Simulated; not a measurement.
# ZnAgF3, a composed functional: a self-consistent calculation at fixed positions

Program: an electronic-structure code (development build), plane waves with its own PAW datasets. The cell is strained, with displaced atoms. It was generated, and needn't be a real material.

## Input

Lengths are in Å, energies in eV and positions fractional. Keys for the starting density, mixing and convergence are left out.

```yaml
crystal:
  lattice:
    - [3.938371, 0.091548, 0.074012]
    - [0.091548, 3.948744, -0.067273]
    - [0.074012, -0.067273, 3.914627]
  atoms:
    - { symbol: Zn, position: [0.484431, 0.52598, 0.512806] }
    - { symbol: Ag, position: [0.001455, 0.030394, 0.994722] }
    - { symbol: F, position: [0.52578, 0.524366, 0.998087] }
    - { symbol: F, position: [0.951415, 0.517415, 0.516263] }
    - { symbol: F, position: [0.461337, 0.971317, 0.494117] }
kpoints:
  mp_grid: { grid: [5, 5, 5], shift: [0.5, 0.5, 0.0] }
magnetization:
  spin_polarized: false
scf:
  occupations: { method: fermi_dirac, width: 0.1254 }
  lower_state_search: "off"
hamiltonian:
  pseudopotentials: { kind: paw }
  xc:
    exchange: { pbe: { weight: 1.0, kappa: 1.281, mu: 0.2379 } }
    correlation: pbe
basis:
  ecutwfc: 420
```

## Result

- Free energy: -13378.1869 eV per cell, -2675.6374 eV per atom (its zero depends on the PAW datasets)
- Energy extrapolated to zero smearing: -13378.1868 eV per cell
- Valence electrons: 52
- k-points at the start of the run: 63
- Spin: not polarised

Electrons near each atom are the smooth valence density's integral over a sphere (radii in Å: Zn 1.40, Ag 1.40, F 0.96). The spheres may overlap, only waves up to 11 Å⁻¹ are summed, and the values aren't ionic charges.

| Atom | Electrons |
|---|---|
| Zn 1 | 12.40 |
| Ag 2 | 17.71 |
| F 3 | 6.75 |
| F 4 | 6.76 |
| F 5 | 6.78 |

Long-wave Fourier components of the smooth valence density, as its integral over the cell times exp(-iG·r), in electrons:

| h k l | d, Å | Re | Im |
|---|---|---|---|
| 0 1 0 | 3.944 | -0.94 | 1.44 |
| 1 0 0 | 3.933 | -0.78 | 0.30 |
| 0 0 1 | 3.911 | -0.75 | 1.72 |
| 1 1 0 | 2.853 | 15.1 | -7.88 |
| 1 0 1 | 2.829 | 14.9 | 1.62 |
| 0 1 -1 | 2.828 | 14.8 | -3.31 |
| 0 1 1 | 2.729 | 14.3 | -5.28 |
| 1 -1 0 | 2.721 | 14.6 | 1.73 |
| 1 0 -1 | 2.721 | 14.8 | 0.82 |
| 1 1 1 | 2.308 | 16.0 | 0.47 |
| 1 1 -1 | 2.302 | 15.6 | -0.84 |
| 1 -1 1 | 2.289 | 16.2 | 2.73 |
| 1 -1 -1 | 2.182 | 15.4 | 1.26 |
| 0 2 0 | 1.972 | 25.2 | -5.82 |

This state isn't known to be the ground state.
